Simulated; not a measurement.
# Ru4Hf3Zr, a composed functional: a self-consistent calculation at fixed positions

Program: an electronic-structure code (development build), plane waves with its own PAW datasets. The cell is a crystal's, with a point defect. It was generated, and needn't be a real material.

## Input

Lengths are in Å, energies in eV and positions fractional. Keys for the starting density, mixing and convergence are left out.

```yaml
crystal:
  lattice:
    - [6.319871, -0.017041, -0.083249]
    - [-0.017041, 6.410179, -0.050823]
    - [-0.041625, -0.025412, 3.185437]
  atoms:
    - { symbol: Ru, position: [0.232638, 0.247566, 0.503092] }
    - { symbol: Ru, position: [0.254147, 0.74218, 0.491184] }
    - { symbol: Ru, position: [0.744532, 0.235332, 0.487107] }
    - { symbol: Ru, position: [0.729867, 0.763999, 0.524801] }
    - { symbol: Hf, position: [0.036736, 0.031296, 0.000596] }
    - { symbol: Hf, position: [0.026534, 0.475418, 0.036923] }
    - { symbol: Zr, position: [0.506487, 0.000377, 0.99478] }
    - { symbol: Hf, position: [0.52162, 0.499303, 0.048682] }
kpoints:
  mp_grid: { grid: [3, 3, 6], shift: [0.5, 0.5, 0.0] }
magnetization:
  spin_polarized: false
scf:
  occupations: { method: fermi_dirac, width: 0.0102 }
  lower_state_search: "off"
hamiltonian:
  pseudopotentials: { kind: paw }
  xc: { exchange: pbe, correlation: vwn5 }
basis:
  ecutwfc: 420
```

## Result

- Free energy: -75361.8002 eV per cell, -9420.2250 eV per atom (its zero depends on the PAW datasets)
- Energy extrapolated to zero smearing: -75361.7996 eV per cell
- Valence electrons: 154
- k-points at the start of the run: 28
- Spin: not polarised

Electrons near each atom are the smooth valence density's integral over a sphere (radii in Å: Ru 1.40, Hf 1.40, Zr 1.40). The spheres may overlap, only waves up to 11 Å⁻¹ are summed, and the values aren't ionic charges.

| Atom | Electrons |
|---|---|
| Ru 1 | 15.83 |
| Ru 2 | 15.41 |
| Ru 3 | 15.51 |
| Ru 4 | 15.39 |
| Hf 5 | 24.51 |
| Hf 6 | 24.40 |
| Zr 7 | 10.49 |
| Hf 8 | 24.32 |

Long-wave Fourier components of the smooth valence density, as its integral over the cell times exp(-iG·r), in electrons:

| h k l | d, Å | Re | Im |
|---|---|---|---|
| 0 1 0 | 6.410 | -11.5 | -8.30 |
| 1 0 0 | 6.318 | 11.6 | -5.67 |
| 1 -1 0 | 4.512 | 13.4 | 9.01 |
| 1 1 0 | 4.487 | 10.7 | -11.2 |
| 0 2 0 | 3.205 | 17.8 | -2.75 |
| 0 0 1 | 3.184 | 18.5 | -9.15 |
| 2 0 0 | 3.159 | 16.7 | -24.4 |
| 1 0 -1 | 2.874 | 12.8 | -4.88 |
| 0 1 -1 | 2.870 | -9.32 | -15.0 |
| 1 -2 0 | 2.865 | 11.1 | -1.88 |
| 1 2 0 | 2.852 | 7.56 | -4.91 |
| 2 -1 0 | 2.840 | -9.64 | 7.15 |
| 0 1 1 | 2.834 | -13.5 | 3.32 |
| 2 1 0 | 2.827 | -16.0 | -3.50 |

This state isn't known to be the ground state.
